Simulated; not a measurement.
# F6PdCs2, a composed functional: a self-consistent calculation at fixed positions

Program: an electronic-structure code (development build), plane waves with its own PAW datasets. The cell is strained, with displaced atoms. It was generated, and needn't be a real material.

## Input

Lengths are in Å, energies in eV and positions fractional. Keys for the starting density, mixing and convergence are left out.

```yaml
crystal:
  lattice:
    - [0.163145, 4.38716, 4.567427]
    - [4.74801, 0.199831, 4.530742]
    - [4.928305, 4.53077, 0.019536]
  atoms:
    - { symbol: F, position: [0.774255, 0.219047, 0.222294] }
    - { symbol: F, position: [0.203025, 0.803687, 0.20665] }
    - { symbol: F, position: [0.238034, 0.769414, 0.804428] }
    - { symbol: F, position: [0.785136, 0.206031, 0.77345] }
    - { symbol: F, position: [0.225764, 0.230475, 0.787818] }
    - { symbol: F, position: [0.782793, 0.759593, 0.249079] }
    - { symbol: Pd, position: [0.012604, 0.978953, 0.019605] }
    - { symbol: Cs, position: [0.222185, 0.27183, 0.24717] }
    - { symbol: Cs, position: [0.76147, 0.741166, 0.738479] }
kpoints:
  mp_grid: { grid: [4, 4, 4], shift: [0.0, 0.0, 0.0] }
magnetization:
  spin_polarized: false
scf:
  occupations: { method: fermi_dirac, width: 0.01 }
  lower_state_search: "off"
hamiltonian:
  pseudopotentials: { kind: paw }
  xc: { exchange: { rpbe: 0.25, pbe: 0.75 }, correlation: vwn5 }
total_charge: -2
basis:
  ecutwfc: 420
```

## Result

- Free energy: -23402.8429 eV per cell, -2600.3159 eV per atom (its zero depends on the PAW datasets)
- Energy extrapolated to zero smearing: -23402.8429 eV per cell
- Valence electrons: 80
- k-points at the start of the run: 36
- Spin: not polarised

Electrons near each atom are the smooth valence density's integral over a sphere (radii in Å: F 0.96, Pd 1.40, Cs 1.40). The spheres may overlap, only waves up to 11 Å⁻¹ are summed, and the values aren't ionic charges.

| Atom | Electrons |
|---|---|
| F 1 | 6.74 |
| F 2 | 6.97 |
| F 3 | 6.76 |
| F 4 | 6.72 |
| F 5 | 6.74 |
| F 6 | 6.75 |
| Pd 7 | 18.53 |
| Cs 8 | 6.77 |
| Cs 9 | 6.77 |

Long-wave Fourier components of the smooth valence density, as its integral over the cell times exp(-iG·r), in electrons:

| h k l | d, Å | Re | Im |
|---|---|---|---|
| 1 1 1 | 5.392 | 23.3 | -1.41 |
| 0 0 1 | 5.357 | 22.6 | -2.09 |
| 1 0 0 | 5.140 | 23.7 | -1.01 |
| 0 1 0 | 5.083 | 21.0 | 1.89 |
| 0 1 1 | 4.746 | 17.8 | -0.04 |
| 1 1 0 | 4.539 | 17.2 | 0.67 |
| 1 0 1 | 4.350 | 18.0 | -8.34 |
| 1 1 2 | 3.334 | 10.4 | -4.06 |
| 1 0 -1 | 3.288 | 8.94 | -1.20 |
| 1 2 1 | 3.273 | 9.00 | 2.76 |
| 2 1 1 | 3.161 | 8.65 | -2.09 |
| 0 1 -1 | 3.120 | 8.52 | 3.09 |
| 1 -1 0 | 3.093 | 8.77 | -2.38 |
| 1 2 2 | 2.890 | 5.40 | 0.08 |

This state isn't known to be the ground state.
